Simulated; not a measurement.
# Ge2Zn2Na4, PBE: a self-consistent calculation at fixed positions

Program: an electronic-structure code (development build), plane waves with its own PAW datasets. The cell is strained, with displaced atoms. It was generated, and needn't be a real material.

## Input

Lengths are in Å, energies in eV and positions fractional. Keys for the starting density, mixing and convergence are left out.

```yaml
crystal:
  lattice:
    - [4.596808, 3.789032, 0.187958]
    - [4.663463, -3.87161, 0.007285]
    - [-0.116825, -0.133931, -5.588362]
  atoms:
    - { symbol: Ge, position: [0.772405, 0.23864, 0.755639] }
    - { symbol: Ge, position: [0.238074, 0.747941, 0.251958] }
    - { symbol: Zn, position: [0.506119, 0.504408, 0.983793] }
    - { symbol: Zn, position: [0.51067, 0.519676, 0.523019] }
    - { symbol: Na, position: [0.314707, 0.031363, 0.768771] }
    - { symbol: Na, position: [0.675975, 0.965426, 0.232821] }
    - { symbol: Na, position: [0.065496, 0.328117, 0.247184] }
    - { symbol: Na, position: [0.947617, 0.688696, 0.753815] }
kpoints:
  mp_grid: { grid: [3, 3, 3], shift: [0.0, 0.5, 0.5] }
magnetization:
  spin_polarized: false
scf:
  occupations: { method: fermi_dirac }
  lower_state_search: "off"
hamiltonian:
  pseudopotentials: { kind: paw }
  xc: pbe
basis:
  ecutwfc: 420
```

## Result

- Free energy: -21174.6310 eV per cell, -2646.8289 eV per atom (its zero depends on the PAW datasets)
- Energy extrapolated to zero smearing: -21174.6248 eV per cell
- Valence electrons: 88
- k-points at the start of the run: 14
- Spin: not polarised

Electrons near each atom are the smooth valence density's integral over a sphere (radii in Å: Ge 1.40, Zn 1.40, Na 1.40). The spheres may overlap, only waves up to 11 Å⁻¹ are summed, and the values aren't ionic charges.

| Atom | Electrons |
|---|---|
| Ge 1 | 12.90 |
| Ge 2 | 12.91 |
| Zn 3 | 11.23 |
| Zn 4 | 11.31 |
| Na 5 | 8.23 |
| Na 6 | 8.22 |
| Na 7 | 8.24 |
| Na 8 | 8.24 |

Long-wave Fourier components of the smooth valence density, as its integral over the cell times exp(-iG·r), in electrons:

| h k l | d, Å | Re | Im |
|---|---|---|---|
| 0 1 0 | 5.954 | -11.8 | 2.17 |
| 1 0 0 | 5.843 | -10.5 | 0.22 |
| 0 0 1 | 5.580 | 2.50 | 2.56 |
| 1 1 0 | 4.627 | 23.5 | -1.71 |
| 1 0 -1 | 4.170 | 14.5 | 1.24 |
| 0 1 1 | 4.092 | 13.6 | -2.12 |
| 0 1 -1 | 4.051 | -10.7 | -0.70 |
| 1 0 1 | 3.913 | -14.8 | -0.85 |
| 1 -1 0 | 3.826 | -7.26 | 2.01 |
| 1 1 -1 | 3.639 | -4.25 | -2.59 |
| 1 1 1 | 3.489 | 2.76 | 4.58 |
| 1 -1 -1 | 3.229 | -24.7 | -3.40 |
| 1 -1 1 | 3.087 | 23.2 | 2.11 |
| 0 2 0 | 2.977 | 1.12 | -2.99 |

This state isn't known to be the ground state.
